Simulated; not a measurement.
# P2Cd4Cl4O6, r2SCAN: a self-consistent calculation at fixed positions

Program: an electronic-structure code (development build), plane waves with its own PAW datasets. The cell is a known structure type with other elements put in, at an estimated volume. It was generated, and needn't be a real material.

## Input

Lengths are in Å, energies in eV and positions fractional. Keys for the starting density, mixing and convergence are left out.

```yaml
crystal:
  lattice:
    - [6.265492, 0.0, 0.0]
    - [0.815751, 6.332854, 0.0]
    - [2.847056, 2.570691, 6.792403]
  atoms:
    - { symbol: P, position: [0.22714, 0.23982, 0.75794] }
    - { symbol: P, position: [0.77286, 0.76018, 0.24206] }
    - { symbol: Cd, position: [0.71739, 0.55894, 0.73304] }
    - { symbol: Cd, position: [0.28261, 0.44106, 0.26696] }
    - { symbol: Cd, position: [0.27495, 0.82169, 0.53835] }
    - { symbol: Cd, position: [0.72505, 0.17831, 0.46165] }
    - { symbol: Cl, position: [0.14839, 0.07679, 0.24609] }
    - { symbol: Cl, position: [0.85161, 0.92321, 0.75391] }
    - { symbol: Cl, position: [0.69513, 0.30414, 0.08531] }
    - { symbol: Cl, position: [0.30487, 0.69586, 0.91469] }
    - { symbol: O, position: [0.5112, 0.3359, 0.7027] }
    - { symbol: O, position: [0.4888, 0.6641, 0.2973] }
    - { symbol: O, position: [0.3342, 0.1641, 0.5339] }
    - { symbol: O, position: [0.6658, 0.8359, 0.4661] }
    - { symbol: O, position: [0.0931, 0.5028, 0.6465] }
    - { symbol: O, position: [0.9069, 0.4972, 0.3535] }
kpoints:
  mp_grid: { grid: [3, 3, 3], shift: [0.5, 0.5, 0.0] }
magnetization:
  spin_polarized: false
scf:
  occupations: { method: fermi_dirac }
  lower_state_search: "off"
hamiltonian:
  pseudopotentials: { kind: paw }
  xc: r2scan
basis:
  ecutwfc: 500
```

## Result

- Free energy: -42339.4867 eV per cell, -2646.2179 eV per atom (its zero depends on the PAW datasets)
- Energy extrapolated to zero smearing: -42339.3596 eV per cell
- Valence electrons: 154
- k-points at the start of the run: 14
- Spin: not polarised

Electrons near each atom are the smooth valence density's integral over a sphere (radii in Å: P 1.39, Cd 1.40, Cl 1.28, O 0.95). The spheres may overlap, only waves up to 11 Å⁻¹ are summed, and the values aren't ionic charges.

| Atom | Electrons |
|---|---|
| P 1 | 5.00 |
| P 2 | 5.00 |
| Cd 3 | 18.69 |
| Cd 4 | 18.69 |
| Cd 5 | 18.68 |
| Cd 6 | 18.68 |
| Cl 7 | 6.24 |
| Cl 8 | 6.24 |
| Cl 9 | 6.23 |
| Cl 10 | 6.23 |
| O 11 | 5.63 |
| O 12 | 5.63 |
| O 13 | 5.67 |
| O 14 | 5.67 |
| O 15 | 5.65 |
| O 16 | 5.65 |

Long-wave Fourier components of the smooth valence density, as its integral over the cell times exp(-iG·r), in electrons:

| h k l | d, Å | Re | Im |
|---|---|---|---|
| 0 0 1 | 6.792 | -49.2 | 0.00 |
| 0 1 0 | 5.923 | -21.8 | 0.00 |
| 1 0 0 | 5.833 | -16.1 | 0.00 |
| 0 1 1 | 5.540 | -24.5 | 0.00 |
| 1 0 1 | 5.451 | -10.4 | 0.00 |
| 1 1 1 | 4.707 | 11.5 | 0.00 |
| 1 -1 0 | 4.177 | -5.74 | 0.00 |
| 1 1 0 | 4.136 | 14.1 | 0.00 |
| 0 1 -1 | 3.841 | 2.01 | 0.00 |
| 1 0 -1 | 3.822 | 21.0 | 0.00 |
| 1 1 2 | 3.648 | 17.6 | 0.00 |
| 1 -1 -1 | 3.562 | -6.36 | 0.00 |
| 1 -1 1 | 3.554 | 45.4 | 0.00 |
| 0 1 2 | 3.535 | 40.2 | 0.00 |

This state isn't known to be the ground state.
